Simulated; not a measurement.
# PtF6Zn, a composed functional: a self-consistent calculation at fixed positions

Program: an electronic-structure code (development build), plane waves with its own PAW datasets. The cell is strained, with displaced atoms. It was generated, and needn't be a real material.

## Input

Lengths are in Å, energies in eV and positions fractional. Keys for the starting density, mixing and convergence are left out.

```yaml
crystal:
  lattice:
    - [2.585428, 4.422438, 0.031522]
    - [-2.321105, 4.269831, -0.131812]
    - [0.062982, -2.950985, 4.864722]
  atoms:
    - { symbol: Pt, position: [0.0162, 0.975174, 0.991015] }
    - { symbol: F, position: [0.214741, 0.642, 0.733051] }
    - { symbol: F, position: [0.877384, 0.207277, 0.762189] }
    - { symbol: F, position: [0.629916, 0.855129, 0.741908] }
    - { symbol: F, position: [0.754442, 0.373208, 0.266274] }
    - { symbol: F, position: [0.157773, 0.764776, 0.257165] }
    - { symbol: F, position: [0.344822, 0.142114, 0.25839] }
    - { symbol: Zn, position: [0.48576, 0.501952, 0.478474] }
kpoints:
  mp_grid: { grid: [3, 3, 2], shift: [0, 0, 0] }
magnetization:
  spin_polarized: false
scf:
  occupations: { method: fermi_dirac }
hamiltonian:
  pseudopotentials: { kind: paw }
  xc: { exchange: pbe, correlation: pbe, exx: { coeff: 0.351 } }
basis:
  ecutwfc: 420
```

## Result

The hybrid ran on the mesh above. Its free energy and density were then corrected to a 4×5×4 mesh, by adding the change that a PBE run showed between the two meshes.

- Free energy: -20686.9617 eV per cell, -2585.8702 eV per atom (its zero depends on the PAW datasets)
- Valence electrons: 72
- k-points at the start of the run: 10
- Spin: not polarised

Electrons near each atom are the smooth valence density's integral over a sphere (radii in Å: Pt 1.40, F 0.96, Zn 1.40). The spheres may overlap, only waves up to 11 Å⁻¹ are summed, and the values aren't ionic charges.

| Atom | Electrons |
|---|---|
| Pt 1 | 17.91 |
| F 2 | 6.90 |
| F 3 | 6.85 |
| F 4 | 6.76 |
| F 5 | 6.78 |
| F 6 | 6.85 |
| F 7 | 6.80 |
| Zn 8 | 12.02 |

Long-wave Fourier components of the smooth valence density, as the integral over the cell of the density times exp(-iG·r), in electrons:

| h k l | d, Å | Re | Im |
|---|---|---|---|
| 0 0 1 | 4.822 | 2.38 | -0.62 |
| 1 0 0 | 4.247 | 5.31 | -3.49 |
| 1 1 -1 | 4.186 | 6.76 | 0.83 |
| 0 1 0 | 3.921 | 4.85 | 2.73 |
| 0 1 -1 | 3.711 | 28.3 | -2.33 |
| 1 1 0 | 3.679 | 27.7 | 0.43 |
| 1 0 -1 | 3.673 | 28.2 | -3.15 |
| 1 0 1 | 2.854 | 12.4 | 3.14 |
| 1 1 -2 | 2.814 | 10.5 | -2.54 |
| 0 1 1 | 2.640 | 11.8 | 3.47 |
| 2 1 -1 | 2.561 | 6.14 | -3.24 |
| 0 1 -2 | 2.453 | -2.56 | 1.76 |
| 1 -1 0 | 2.446 | 3.94 | -1.19 |
| 1 2 -1 | 2.424 | 0.52 | -1.12 |

This state isn't known to be the ground state.
